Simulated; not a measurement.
# Sm2Rh4, r2SCAN +U: a self-consistent calculation at fixed positions

Program: an electronic-structure code (development build), plane waves with its own PAW datasets. The cell is a known structure type with other elements put in, at an estimated volume. It was generated, and needn't be a real material.

## Input

Lengths are in Å, energies in eV and positions fractional. Keys for the starting density, mixing and convergence are left out.

```yaml
crystal:
  lattice:
    - [0.0, 3.72372, 3.72372]
    - [3.72372, 0.0, 3.72372]
    - [3.72372, 3.72372, 0.0]
  atoms:
    - { symbol: Sm, position: [0.0, 0.0, 0.0] }
    - { symbol: Sm, position: [0.25, 0.25, 0.25] }
    - { symbol: Rh, position: [0.625, 0.625, 0.625] }
    - { symbol: Rh, position: [0.125, 0.625, 0.625] }
    - { symbol: Rh, position: [0.625, 0.625, 0.125] }
    - { symbol: Rh, position: [0.625, 0.125, 0.625] }
kpoints:
  mp_grid: { grid: [4, 4, 4], shift: [0.0, 0.0, 0.0] }
magnetization:
  spin_polarized: false
scf:
  occupations: { method: cold, width: 0.0171 }
hamiltonian:
  pseudopotentials: { kind: paw }
  xc: r2scan
  hubbard:
    projectors: all-electron-ortho-atomic
    sites: [{ species: Sm, l: f, u_eff: 5.62 }]
basis:
  ecutwfc: 500
```

## Result

- Free energy: -42168.2189 eV per cell, -7028.0365 eV per atom (its zero depends on the PAW datasets)
- Energy extrapolated to zero smearing: -42168.2187 eV per cell
- Valence electrons: 100
- k-points at the start of the run: 36 (the crystal's symmetry wasn't imposed)
- Spin: not polarised

Electrons near each atom are the smooth valence density's integral over a sphere (radii in Å: Sm 1.40, Rh 1.40). The spheres may overlap, only waves up to 11 Å⁻¹ are summed, and the values aren't ionic charges.

| Atom | Electrons |
|---|---|
| Sm 1 | 13.97 |
| Sm 2 | 13.97 |
| Rh 3 | 16.49 |
| Rh 4 | 16.49 |
| Rh 5 | 16.49 |
| Rh 6 | 16.49 |

Eigenvalues of the Hubbard occupation matrices (for one spin):

- Sm 1 4f: 0.01 0.01 0.01 0.01 0.94 0.96 0.97
- Sm 2 4f: 0.01 0.01 0.01 0.01 0.94 0.96 0.97

Long-wave Fourier components of the smooth valence density, as its integral over the cell times exp(-iG·r), in electrons:

| h k l | d, Å | Re | Im |
|---|---|---|---|
| 0 1 0 | 4.300 | -7.49 | 7.49 |
| 1 0 0 | 4.300 | -7.49 | 7.49 |
| 1 1 1 | 4.300 | -7.49 | -7.49 |
| 0 0 1 | 4.300 | -7.49 | 7.49 |
| 1 1 2 | 2.633 | 15.1 | 0.00 |
| 1 2 1 | 2.633 | 15.1 | 0.00 |
| 1 -1 0 | 2.633 | 15.1 | 0.00 |
| 2 1 1 | 2.633 | 15.1 | 0.00 |
| 0 1 -1 | 2.633 | 15.1 | 0.00 |
| 1 0 -1 | 2.633 | 15.1 | 0.00 |
| 0 1 2 | 2.245 | 17.4 | 17.4 |
| 0 2 1 | 2.245 | 17.4 | 17.4 |
| 1 0 2 | 2.245 | 17.4 | 17.4 |
| 1 2 2 | 2.245 | 17.4 | -17.4 |

This state isn't known to be the ground state.
